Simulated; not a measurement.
# BaSnAg2S4, a composed functional: a self-consistent calculation at fixed positions

Program: an electronic-structure code (development build), plane waves with its own PAW datasets. The cell is disordered. It was generated, and needn't be a real material.

## Input

Lengths are in Å, energies in eV and positions fractional. Keys for the starting density, mixing and convergence are left out.

```yaml
crystal:
  lattice:
    - [5.035927, -0.06864, -0.400038]
    - [1.490073, 6.371013, -1.514312]
    - [0.59174, 0.082168, 6.136777]
  atoms:
    - { symbol: Ba, position: [0.305908, 0.117988, 0.468576] }
    - { symbol: Sn, position: [0.71015, 0.448255, 0.366655] }
    - { symbol: Ag, position: [0.156792, 0.768778, 0.910918] }
    - { symbol: Ag, position: [0.806769, 0.415595, 0.872662] }
    - { symbol: S, position: [0.698596, 0.086408, 0.040754] }
    - { symbol: S, position: [0.905227, 0.806405, 0.327603] }
    - { symbol: S, position: [0.653242, 0.790739, 0.734891] }
    - { symbol: S, position: [0.308688, 0.395265, 0.053616] }
kpoints:
  mp_grid: { grid: [4, 3, 3], shift: [0.0, 0.0, 0.5] }
magnetization:
  spin_polarized: false
scf:
  occupations: { method: fermi_dirac }
  lower_state_search: "off"
hamiltonian:
  pseudopotentials: { kind: paw }
  xc: { exchange: { slater: 0.53, rpbe: 0.47 }, correlation: pbesol }
basis:
  ecutwfc: 420
```

## Result

- Free energy: -30303.4467 eV per cell, -3787.9308 eV per atom (its zero depends on the PAW datasets)
- Energy extrapolated to zero smearing: -30303.3936 eV per cell
- Valence electrons: 86
- k-points at the start of the run: 19
- Spin: not polarised

Electrons near each atom are the smooth valence density's integral over a sphere (radii in Å: Ba 1.40, Sn 1.40, Ag 1.40, S 1.32). The spheres may overlap, only waves up to 11 Å⁻¹ are summed, and the values aren't ionic charges.

| Atom | Electrons |
|---|---|
| Ba 1 | 7.33 |
| Sn 2 | 12.09 |
| Ag 3 | 17.89 |
| Ag 4 | 17.93 |
| S 5 | 5.11 |
| S 6 | 5.09 |
| S 7 | 5.14 |
| S 8 | 5.12 |

Long-wave Fourier components of the smooth valence density, as the integral over the cell of the density times exp(-iG·r), in electrons:

| h k l | d, Å | Re | Im |
|---|---|---|---|
| 0 1 0 | 6.410 | -15.3 | 3.45 |
| 0 0 1 | 6.041 | 17.7 | 8.57 |
| 0 1 -1 | 4.913 | 1.99 | 9.44 |
| 1 0 0 | 4.912 | 7.80 | 12.6 |
| 1 1 0 | 4.430 | 12.1 | -9.23 |
| 0 1 1 | 4.015 | -12.6 | 4.62 |
| 1 0 1 | 3.933 | 11.5 | 2.33 |
| 1 1 -1 | 3.720 | 7.09 | 4.70 |
| 1 0 -1 | 3.700 | 8.64 | -9.79 |
| 1 -1 0 | 3.522 | -15.5 | -26.6 |
| 1 1 1 | 3.441 | 19.1 | 10.4 |
| 1 -1 1 | 3.270 | -17.1 | -13.1 |
| 0 2 0 | 3.205 | -2.00 | 19.5 |
| 0 2 -1 | 3.099 | -1.85 | 17.8 |

This state isn't known to be the ground state.
